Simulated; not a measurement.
# Ta3Se4, PBEsol: a self-consistent calculation at fixed positions

Program: an electronic-structure code (development build), plane waves with its own PAW datasets. The cell is a known structure type with other elements put in, then strained and with its atoms displaced. It was generated, and needn't be a real material.

## Input

Lengths are in Å, energies in eV and positions fractional. Keys for the starting density, mixing and convergence are left out.

```yaml
crystal:
  lattice:
    - [0.000676, 3.865341, -0.027806]
    - [6.53828, 0.001181, -0.048766]
    - [-3.024745, 1.977309, -5.925723]
  atoms:
    - { symbol: Ta, position: [0.49449, 0.503961, 0.005314] }
    - { symbol: Ta, position: [0.204756, 0.751174, 0.541308] }
    - { symbol: Ta, position: [0.736135, 0.235041, 0.466107] }
    - { symbol: Se, position: [0.892867, 0.414052, 0.243784] }
    - { symbol: Se, position: [0.171359, 0.526333, 0.711044] }
    - { symbol: Se, position: [0.389606, 0.952352, 0.228205] }
    - { symbol: Se, position: [0.592143, 0.094585, 0.756249] }
kpoints:
  mp_grid: { grid: [5, 3, 3], shift: [0.0, 0.0, 0.0] }
magnetization:
  spin_polarized: false
scf:
  occupations: { method: tetrahedron }
  lower_state_search: "off"
hamiltonian:
  pseudopotentials: { kind: paw }
  xc: pbesol
basis:
  ecutwfc: 420
```

## Result

- Free energy: -51116.3493 eV per cell, -7302.3356 eV per atom (its zero depends on the PAW datasets)
- Valence electrons: 103
- k-points at the start of the run: 23
- Spin: not polarised

Electrons near each atom are the smooth valence density's integral over a sphere (radii in Å: Ta 1.40, Se 1.40). The spheres may overlap, only waves up to 11 Å⁻¹ are summed, and the values aren't ionic charges.

| Atom | Electrons |
|---|---|
| Ta 1 | 11.19 |
| Ta 2 | 11.19 |
| Ta 3 | 11.48 |
| Se 4 | 15.36 |
| Se 5 | 15.54 |
| Se 6 | 15.14 |
| Se 7 | 15.29 |

Long-wave Fourier components of the smooth valence density, as its integral over the cell times exp(-iG·r), in electrons:

| h k l | d, Å | Re | Im |
|---|---|---|---|
| 0 0 1 | 5.934 | -10.4 | -0.18 |
| 0 1 0 | 5.843 | -10.3 | -8.45 |
| 0 1 -1 | 5.608 | -3.88 | 2.67 |
| 1 0 1 | 3.691 | -4.96 | -2.43 |
| 1 0 0 | 3.659 | -10.8 | -4.22 |
| 0 1 1 | 3.459 | -5.29 | -2.68 |
| 1 -1 1 | 3.327 | 6.59 | 2.63 |
| 1 1 0 | 3.326 | 3.06 | 4.57 |
| 0 1 -2 | 3.313 | -15.3 | 2.58 |
| 0 2 -1 | 3.265 | -10.4 | 3.27 |
| 0 0 2 | 2.967 | -23.7 | -8.95 |
| 1 1 1 | 2.949 | -44.9 | -4.38 |
| 0 2 0 | 2.921 | 21.6 | 0.62 |
| 1 -1 0 | 2.917 | -43.7 | 1.35 |

This state isn't known to be the ground state.
